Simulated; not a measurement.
# Si3Re4La2, a composed functional: a self-consistent calculation at fixed positions

Program: an electronic-structure code (development build), plane waves with its own PAW datasets. The cell is a crystal's, with a point defect. It was generated, and needn't be a real material.

## Input

Lengths are in Å, energies in eV and positions fractional. Keys for the starting density, mixing and convergence are left out.

```yaml
crystal:
  lattice:
    - [-0.032365, 4.240328, 0.032599]
    - [4.165403, -0.033072, -0.023669]
    - [2.125297, 2.020902, -10.711722]
  atoms:
    - { symbol: Si, position: [0.664612, 0.388707, 0.27153] }
    - { symbol: Re, position: [0.931238, 0.724623, 0.560941] }
    - { symbol: Re, position: [0.025753, 0.365034, 0.420596] }
    - { symbol: Re, position: [0.3951, 0.217395, 0.58875] }
    - { symbol: Re, position: [0.553738, 0.778619, 0.420639] }
    - { symbol: La, position: [0.22692, 0.892065, 0.166006] }
    - { symbol: La, position: [0.882126, 0.079503, 0.817349] }
    - { symbol: Si, position: [0.762723, 0.430564, 0.05898] }
    - { symbol: Si, position: [0.256932, 0.582859, 0.9508] }
kpoints:
  mp_grid: { grid: [4, 5, 2], shift: [0.0, 0.5, 0.5] }
magnetization:
  spin_polarized: false
scf:
  occupations: { method: gaussian, width: 0.1259 }
  lower_state_search: "off"
hamiltonian:
  pseudopotentials: { kind: paw }
  xc: { exchange: { rpbe: 0.63, rpw86: 0.37 }, correlation: lyp }
basis:
  ecutwfc: 420
```

## Result

- Free energy: -58032.9432 eV per cell, -6448.1048 eV per atom (its zero depends on the PAW datasets)
- Energy extrapolated to zero smearing: -58032.9047 eV per cell
- Valence electrons: 94
- k-points at the start of the run: 20
- Spin: not polarised

Electrons near each atom are the smooth valence density's integral over a sphere (radii in Å: Si 1.40, Re 1.40, La 1.40). The spheres may overlap, only waves up to 11 Å⁻¹ are summed, and the values aren't ionic charges.

| Atom | Electrons |
|---|---|
| Si 1 | 3.81 |
| Re 2 | 13.90 |
| Re 3 | 13.97 |
| Re 4 | 13.59 |
| Re 5 | 13.89 |
| La 6 | 8.33 |
| La 7 | 8.26 |
| Si 8 | 3.63 |
| Si 9 | 3.46 |

Long-wave Fourier components of the smooth valence density, as its integral over the cell times exp(-iG·r), in electrons:

| h k l | d, Å | Re | Im |
|---|---|---|---|
| 0 0 1 | 10.715 | -34.8 | -4.11 |
| 0 0 2 | 5.357 | 20.2 | 0.58 |
| 1 0 0 | 4.171 | 6.25 | -0.55 |
| 1 0 1 | 4.147 | -2.81 | 1.35 |
| 0 1 1 | 4.097 | 12.6 | 3.49 |
| 0 1 0 | 4.080 | 0.15 | 2.36 |
| 1 0 -1 | 3.671 | 2.79 | -4.41 |
| 1 0 2 | 3.622 | -8.22 | 2.98 |
| 0 1 2 | 3.615 | -8.77 | 0.28 |
| 0 1 -1 | 3.581 | -0.89 | -6.68 |
| 0 0 3 | 3.572 | -12.2 | -1.00 |
| 1 0 -2 | 3.037 | 8.89 | -2.27 |
| 0 1 3 | 3.003 | -5.08 | -2.46 |
| 1 -1 0 | 2.994 | 0.64 | -0.87 |

This state isn't known to be the ground state.
